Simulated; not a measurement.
# Ir3Hf, PBE: a self-consistent calculation at fixed positions

Program: an electronic-structure code (development build), plane waves with its own PAW datasets. The cell is a known structure type with other elements put in, then strained and with its atoms displaced. It was generated, and needn't be a real material.

## Input

Lengths are in Å, energies in eV and positions fractional. Keys for the starting density, mixing and convergence are left out.

```yaml
crystal:
  lattice:
    - [3.962357, -0.044073, 0.020794]
    - [-0.044073, 3.91978, 0.026899]
    - [0.020794, 0.026899, 3.886122]
  atoms:
    - { symbol: Ir, position: [0.016873, 0.482764, 0.515669] }
    - { symbol: Ir, position: [0.523701, 0.000126, 0.505502] }
    - { symbol: Ir, position: [0.501108, 0.492701, 0.995932] }
    - { symbol: Hf, position: [0.008465, 0.016541, 0.033825] }
kpoints:
  mp_grid: { grid: [5, 5, 5], shift: [0.0, 0.0, 0.0] }
magnetization:
  spin_polarized: false
scf:
  occupations: { method: fermi_dirac }
  lower_state_search: "off"
hamiltonian:
  pseudopotentials: { kind: paw }
  xc: pbe
basis:
  ecutwfc: 420
```

## Result

- Free energy: -51530.1007 eV per cell, -12882.5252 eV per atom (its zero depends on the PAW datasets)
- Energy extrapolated to zero smearing: -51530.0636 eV per cell
- Valence electrons: 77
- k-points at the start of the run: 63
- Spin: not polarised

Electrons near each atom are the smooth valence density's integral over a sphere (radii in Å: Ir 1.40, Hf 1.40). The spheres may overlap, only waves up to 11 Å⁻¹ are summed, and the values aren't ionic charges.

| Atom | Electrons |
|---|---|
| Ir 1 | 16.23 |
| Ir 2 | 16.22 |
| Ir 3 | 16.21 |
| Hf 4 | 24.44 |

Long-wave Fourier components of the smooth valence density, as its integral over the cell times exp(-iG·r), in electrons:

| h k l | d, Å | Re | Im |
|---|---|---|---|
| 1 0 0 | 3.961 | 7.97 | -0.46 |
| 0 1 0 | 3.919 | 7.90 | -4.02 |
| 0 0 1 | 3.886 | 7.51 | -2.33 |
| 1 -1 0 | 2.818 | 7.63 | 3.75 |
| 1 0 1 | 2.789 | 6.78 | -4.35 |
| 0 1 1 | 2.779 | 6.52 | -5.41 |
| 1 0 -1 | 2.759 | 7.04 | 1.93 |
| 1 1 0 | 2.755 | 7.19 | -0.89 |
| 0 1 -1 | 2.740 | 7.01 | 3.14 |
| 1 -1 -1 | 2.284 | 34.5 | 1.46 |
| 1 -1 1 | 2.279 | 34.4 | -5.88 |
| 1 1 1 | 2.266 | 33.7 | -6.50 |
| 1 1 -1 | 2.229 | 33.9 | 0.75 |
| 2 0 0 | 1.981 | 28.2 | -4.16 |

This state isn't known to be the ground state.
